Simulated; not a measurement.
# Rb2B6Pr4, a composed functional: a self-consistent calculation at fixed positions

Program: an electronic-structure code (development build), plane waves with its own PAW datasets. The cell is a known structure type with other elements put in, at an estimated volume. It was generated, and needn't be a real material.

## Input

Lengths are in Å, energies in eV and positions fractional. Keys for the starting density, mixing and convergence are left out.

```yaml
crystal:
  lattice:
    - [4.106943, 0.0, 0.0]
    - [-2.053472, 3.556718, 0.0]
    - [0.0, 0.0, 16.245124]
  atoms:
    - { symbol: Rb, position: [0.0, 0.0, 0.5] }
    - { symbol: Rb, position: [0.0, 0.0, 0.0] }
    - { symbol: B, position: [0.6688, 0.8344, 0.25] }
    - { symbol: B, position: [0.8344, 0.6688, 0.75] }
    - { symbol: B, position: [0.1656, 0.8344, 0.25] }
    - { symbol: B, position: [0.3312, 0.1656, 0.75] }
    - { symbol: B, position: [0.1656, 0.3312, 0.25] }
    - { symbol: B, position: [0.8344, 0.1656, 0.75] }
    - { symbol: Pr, position: [0.6667, 0.3333, 0.37005] }
    - { symbol: Pr, position: [0.3334, 0.6667, 0.87005] }
    - { symbol: Pr, position: [0.6667, 0.3333, 0.12995] }
    - { symbol: Pr, position: [0.3333, 0.6666, 0.62995] }
kpoints:
  mp_grid: { grid: [5, 5, 2], shift: [0.0, 0.0, 0.5] }
magnetization:
  spin_polarized: false
scf:
  occupations: { method: fermi_dirac }
  lower_state_search: "off"
hamiltonian:
  pseudopotentials: { kind: paw }
  xc: { exchange: { slater: 0.15, rpw86: 0.85 }, correlation: lda }
basis:
  ecutwfc: 420
```

## Result

- Free energy: -35649.6739 eV per cell, -2970.8062 eV per atom (its zero depends on the PAW datasets)
- Energy extrapolated to zero smearing: -35648.8204 eV per cell
- Valence electrons: 88
- k-points at the start of the run: 15
- Spin: not polarised

Electrons near each atom are the smooth valence density's integral over a sphere (radii in Å: Rb 1.40, B 1.15, Pr 1.40). The spheres may overlap, only waves up to 11 Å⁻¹ are summed, and the values aren't ionic charges.

| Atom | Electrons |
|---|---|
| Rb 1 | 7.68 |
| Rb 2 | 7.68 |
| B 3 | 2.67 |
| B 4 | 2.67 |
| B 5 | 2.67 |
| B 6 | 2.67 |
| B 7 | 2.67 |
| B 8 | 2.67 |
| Pr 9 | 10.56 |
| Pr 10 | 10.56 |
| Pr 11 | 10.56 |
| Pr 12 | 10.56 |

Long-wave Fourier components of the smooth valence density, as its integral over the cell times exp(-iG·r), in electrons:

| h k l | d, Å | Re | Im |
|---|---|---|---|
| 0 0 2 | 8.123 | -3.53 | 0.00 |
| 0 0 4 | 4.061 | -8.28 | 0.00 |
| 0 1 0 | 3.557 | -2.38 | 0.00 |
| 1 0 0 | 3.557 | -2.38 | 0.00 |
| 1 -1 0 | 3.557 | -2.38 | 0.00 |
| 0 1 1 | 3.474 | -14.2 | 0.00 |
| 0 1 -1 | 3.474 | 14.2 | 0.00 |
| 1 0 1 | 3.474 | 14.2 | 0.00 |
| 1 0 -1 | 3.474 | -14.2 | 0.00 |
| 1 -1 1 | 3.474 | -14.2 | 0.01 |
| 1 -1 -1 | 3.474 | 14.2 | -0.01 |
| 0 1 2 | 3.258 | 8.09 | 0.00 |
| 0 1 -2 | 3.258 | 8.10 | 0.00 |
| 1 0 2 | 3.258 | 8.09 | 0.00 |

This state isn't known to be the ground state.
